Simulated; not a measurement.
# O12Fe4Hg4, PBE: a self-consistent calculation at fixed positions

Program: an electronic-structure code (development build), plane waves with its own PAW datasets. The cell is a known structure type with other elements put in, at an estimated volume. It was generated, and needn't be a real material.

## Input

Lengths are in Å, energies in eV and positions fractional. Keys for the starting density, mixing and convergence are left out.

```yaml
crystal:
  lattice:
    - [0.0, 9.22528117, 0.0]
    - [-5.32621967, 6.15018443, 4.49092619]
    - [0.0, 6.15018443, 4.49092619]
  atoms:
    - { symbol: O, position: [0.0, 0.085, 0.665] }
    - { symbol: O, position: [0.5, 0.585, 0.165] }
    - { symbol: O, position: [0.2075, 0.7075, 0.0425] }
    - { symbol: O, position: [0.7075, 0.2075, 0.5425] }
    - { symbol: O, position: [0.2925, 0.2075, 0.5425] }
    - { symbol: O, position: [0.7925, 0.7075, 0.0425] }
    - { symbol: O, position: [0.2925, 0.7925, 0.4575] }
    - { symbol: O, position: [0.7925, 0.2925, 0.9575] }
    - { symbol: O, position: [0.0, 0.915, 0.335] }
    - { symbol: O, position: [0.5, 0.415, 0.835] }
    - { symbol: O, position: [0.2075, 0.2925, 0.9575] }
    - { symbol: O, position: [0.7075, 0.7925, 0.4575] }
    - { symbol: Fe, position: [0.0, 0.0, 0.0], spin: 4.0 }
    - { symbol: Fe, position: [0.5, 0.5, 0.5], spin: 4.0 }
    - { symbol: Fe, position: [0.0, 0.0, 0.5], spin: 4.0 }
    - { symbol: Fe, position: [0.5, 0.5, 0.0], spin: 4.0 }
    - { symbol: Hg, position: [0.0, 0.5, 0.25] }
    - { symbol: Hg, position: [0.5, 0.0, 0.75] }
    - { symbol: Hg, position: [0.0, 0.5, 0.75] }
    - { symbol: Hg, position: [0.5, 0.0, 0.25] }
kpoints:
  mp_grid: { grid: [4, 4, 5], shift: [0.0, 0.5, 0.5] }
magnetization:
  spin_polarized: true
scf:
  occupations: { method: fermi_dirac }
hamiltonian:
  pseudopotentials: { kind: paw }
  xc: pbe
basis:
  ecutwfc: 420
```

## Result

- Free energy: -79968.8492 eV per cell, -3998.4425 eV per atom (its zero depends on the PAW datasets)
- Energy extrapolated to zero smearing: -79968.7243 eV per cell
- Valence electrons: 216
- k-points at the start of the run: 40
- Spin: collinear

Electrons near each atom are the smooth valence density's integral over a sphere (radii in Å: O 0.95, Fe 1.40, Hg 1.40). The spheres may overlap, only waves up to 11 Å⁻¹ are summed, and the values aren't ionic charges. The spin moments are the program's own, from other spheres that don't overlap.

| Atom | Electrons | Spin moment, μB |
|---|---|---|
| O 1 | 5.61 | 0.14 |
| O 2 | 5.61 | 0.14 |
| O 3 | 5.61 | 0.14 |
| O 4 | 5.61 | 0.14 |
| O 5 | 5.61 | 0.14 |
| O 6 | 5.61 | 0.14 |
| O 7 | 5.61 | 0.14 |
| O 8 | 5.61 | 0.14 |
| O 9 | 5.61 | 0.14 |
| O 10 | 5.61 | 0.14 |
| O 11 | 5.61 | 0.14 |
| O 12 | 5.61 | 0.14 |
| Fe 13 | 16.32 | 2.69 |
| Fe 14 | 16.32 | 2.69 |
| Fe 15 | 16.32 | 2.69 |
| Fe 16 | 16.32 | 2.69 |
| Hg 17 | 18.53 | 0.03 |
| Hg 18 | 18.53 | 0.03 |
| Hg 19 | 18.53 | 0.03 |
| Hg 20 | 18.53 | 0.03 |

Long-wave Fourier components of the smooth valence density, as its integral over the cell times exp(-iG·r), in electrons:

| h k l | d, Å | Re | Im |
|---|---|---|---|
| 1 1 0 | 3.806 | 5.86 | 0.00 |
| 1 -1 0 | 3.806 | 5.86 | 0.00 |
| 2 2 2 | 3.806 | 5.85 | 0.00 |
| 2 0 0 | 2.720 | 75.9 | 0.00 |
| 1 1 2 | 2.720 | 75.9 | 0.00 |
| 1 3 2 | 2.720 | 75.9 | 0.00 |
| 0 2 0 | 2.663 | 66.5 | 0.00 |
| 3 3 2 | 2.663 | 66.5 | 0.00 |
| 3 1 2 | 2.663 | 66.5 | 0.00 |
| 3 0 1 | 2.291 | -26.7 | 0.00 |
| 3 2 1 | 2.291 | 26.7 | 0.00 |
| 0 1 -1 | 2.291 | -26.7 | 0.00 |
| 0 3 1 | 2.291 | 26.7 | 0.00 |
| 3 2 3 | 2.291 | 26.7 | 0.00 |

This state isn't known to be the ground state.
